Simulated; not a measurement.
# S4SbCr3, r2SCAN +U: a self-consistent calculation at fixed positions

Program: an electronic-structure code (development build), plane waves with its own PAW datasets. The cell is a known structure type with other elements put in, at an estimated volume. It was generated, and needn't be a real material.

## Input

Lengths are in Å, energies in eV and positions fractional. Keys for the starting density, mixing and convergence are left out.

```yaml
crystal:
  lattice:
    - [0.0, 5.31195098, 0.0]
    - [5.31195098, 0.0, 0.0]
    - [2.65597549, 2.65597549, -5.30263951]
  atoms:
    - { symbol: S, position: [0.61685, 0.61685, 0.25784] }
    - { symbol: S, position: [0.38315, 0.87469, 0.74216] }
    - { symbol: S, position: [0.12531, 0.12531, 0.25784] }
    - { symbol: S, position: [0.87469, 0.38315, 0.74216] }
    - { symbol: Sb, position: [0.0, 0.0, 0.0] }
    - { symbol: Cr, position: [0.25, 0.75, 0.5] }
    - { symbol: Cr, position: [0.75, 0.25, 0.5] }
    - { symbol: Cr, position: [0.5, 0.5, 0.0] }
kpoints:
  mp_grid: { grid: [4, 4, 4], shift: [0.0, 0.0, 0.0] }
magnetization:
  spin_polarized: false
scf:
  occupations: { method: methfessel_paxton, width: 0.1411 }
  lower_state_search: "off"
hamiltonian:
  pseudopotentials: { kind: paw }
  xc: r2scan
  hubbard:
    projectors: all-electron-ortho-atomic
    sites: [{ species: Cr, l: d, u_eff: 5.54 }]
basis:
  ecutwfc: 500
```

## Result

- Free energy: -20256.2577 eV per cell, -2532.0322 eV per atom (its zero depends on the PAW datasets)
- Energy extrapolated to zero smearing: -20256.2587 eV per cell
- Valence electrons: 81
- k-points at the start of the run: 13
- Spin: not polarised

Electrons near each atom are the smooth valence density's integral over a sphere (radii in Å: S 1.32, Sb 1.40, Cr 1.40). The spheres may overlap, only waves up to 11 Å⁻¹ are summed, and the values aren't ionic charges.

| Atom | Electrons |
|---|---|
| S 1 | 5.75 |
| S 2 | 5.75 |
| S 3 | 5.75 |
| S 4 | 5.75 |
| Sb 5 | 13.45 |
| Cr 6 | 13.58 |
| Cr 7 | 13.58 |
| Cr 8 | 13.51 |

Eigenvalues of the Hubbard occupation matrices (for one spin):

- Cr 6 3d: 0.18 0.19 0.19 0.96 0.97
- Cr 7 3d: 0.18 0.19 0.19 0.96 0.97
- Cr 8 3d: 0.18 0.18 0.20 0.96 0.98

Long-wave Fourier components of the smooth valence density, as its integral over the cell times exp(-iG·r), in electrons:

| h k l | d, Å | Re | Im |
|---|---|---|---|
| 0 0 1 | 5.303 | -0.81 | 0.00 |
| 0 1 0 | 4.750 | -0.34 | 0.00 |
| 0 1 1 | 4.750 | -0.34 | 0.00 |
| 1 0 0 | 4.750 | -0.34 | 0.00 |
| 1 0 1 | 4.750 | -0.34 | 0.00 |
| 1 1 1 | 3.756 | -0.30 | 0.00 |
| 1 -1 0 | 3.756 | -0.30 | 0.00 |
| 1 1 0 | 3.065 | 37.4 | -11.2 |
| 1 1 2 | 3.065 | 37.4 | 11.2 |
| 1 -1 1 | 3.065 | 37.4 | -11.2 |
| 1 -1 -1 | 3.065 | 37.4 | 11.2 |
| 0 1 2 | 2.943 | -0.40 | 0.00 |
| 0 1 -1 | 2.943 | -0.40 | 0.00 |
| 1 0 2 | 2.943 | -0.40 | 0.00 |

This state isn't known to be the ground state.
